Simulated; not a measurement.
# Ho2Ru4Si4, PBE: a self-consistent calculation at fixed positions

Program: an electronic-structure code (development build), plane waves with its own PAW datasets. The cell is a known structure type with other elements put in, at an estimated volume. It was generated, and needn't be a real material.

## Input

Lengths are in Å, energies in eV and positions fractional. Keys for the starting density, mixing and convergence are left out.

```yaml
crystal:
  lattice:
    - [4.03748032, 4.03748032, 0.0]
    - [-4.03748032, 4.03748032, 0.0]
    - [2.01874016, 2.01874016, -4.97268747]
  atoms:
    - { symbol: Ho, position: [0.0, 0.0, 0.0], spin: 4.0 }
    - { symbol: Ho, position: [0.5, 0.5, 0.0], spin: -4.0 }
    - { symbol: Ru, position: [0.0, 0.75, 0.5], spin: 2.0 }
    - { symbol: Ru, position: [0.5, 0.25, 0.5], spin: -2.0 }
    - { symbol: Ru, position: [0.0, 0.25, 0.5], spin: 2.0 }
    - { symbol: Ru, position: [0.5, 0.75, 0.5], spin: -2.0 }
    - { symbol: Si, position: [0.377, 0.0, 0.246], spin: 0.0 }
    - { symbol: Si, position: [0.877, 0.5, 0.246], spin: 0.0 }
    - { symbol: Si, position: [0.123, 0.5, 0.754], spin: 0.0 }
    - { symbol: Si, position: [0.623, 0.0, 0.754], spin: 0.0 }
kpoints:
  mp_grid: { grid: [4, 3, 4], shift: [0.0, 0.0, 0.5] }
magnetization:
  spin_polarized: true
scf:
  occupations: { method: fermi_dirac }
hamiltonian:
  pseudopotentials: { kind: paw }
  xc: pbe
basis:
  ecutwfc: 420
```

## Result

- Free energy: -48704.8409 eV per cell, -4870.4841 eV per atom (its zero depends on the PAW datasets)
- Energy extrapolated to zero smearing: -48704.6683 eV per cell
- Valence electrons: 122
- k-points at the start of the run: 24 (the crystal's symmetry wasn't imposed)
- Spin: collinear
- Total spin moment of the cell: about 0.0 μB

Electrons near each atom are the smooth valence density's integral over a sphere (radii in Å: Ho 1.40, Ru 1.40, Si 1.40). The spheres may overlap, only waves up to 11 Å⁻¹ are summed, and the values aren't ionic charges. The spin moments are the program's own, from other spheres that don't overlap.

| Atom | Electrons | Spin moment, μB |
|---|---|---|
| Ho 1 | 18.87 | 3.66 |
| Ho 2 | 18.87 | -3.66 |
| Ru 3 | 15.50 | 0.01 |
| Ru 4 | 15.50 | -0.01 |
| Ru 5 | 15.50 | 0.01 |
| Ru 6 | 15.50 | -0.01 |
| Si 7 | 4.03 | 0.00 |
| Si 8 | 4.03 | 0.00 |
| Si 9 | 4.03 | 0.00 |
| Si 10 | 4.03 | 0.00 |

Long-wave Fourier components of the smooth valence density, as its integral over the cell times exp(-iG·r), in electrons:

| h k l | d, Å | Re | Im |
|---|---|---|---|
| 0 0 1 | 4.973 | -17.9 | 0.00 |
| 1 1 0 | 3.741 | 25.7 | 0.00 |
| 1 1 1 | 3.741 | 25.7 | 0.00 |
| 1 -1 0 | 3.741 | 25.7 | 0.00 |
| 1 -1 1 | 3.741 | 25.7 | 0.00 |
| 0 2 0 | 2.855 | -7.11 | 0.00 |
| 2 0 1 | 2.855 | -7.12 | 0.00 |
| 1 1 2 | 2.562 | 25.7 | 0.00 |
| 1 1 -1 | 2.562 | 25.7 | 0.00 |
| 1 -1 2 | 2.562 | 25.7 | 0.00 |
| 1 -1 -1 | 2.562 | 25.7 | 0.00 |
| 0 0 2 | 2.486 | 52.4 | 0.00 |
| 0 2 1 | 2.476 | 54.6 | 0.00 |
| 0 2 -1 | 2.476 | 54.6 | 0.00 |

This state isn't known to be the ground state. An open f shell has many self-consistent states, and a run often ends in a higher one.
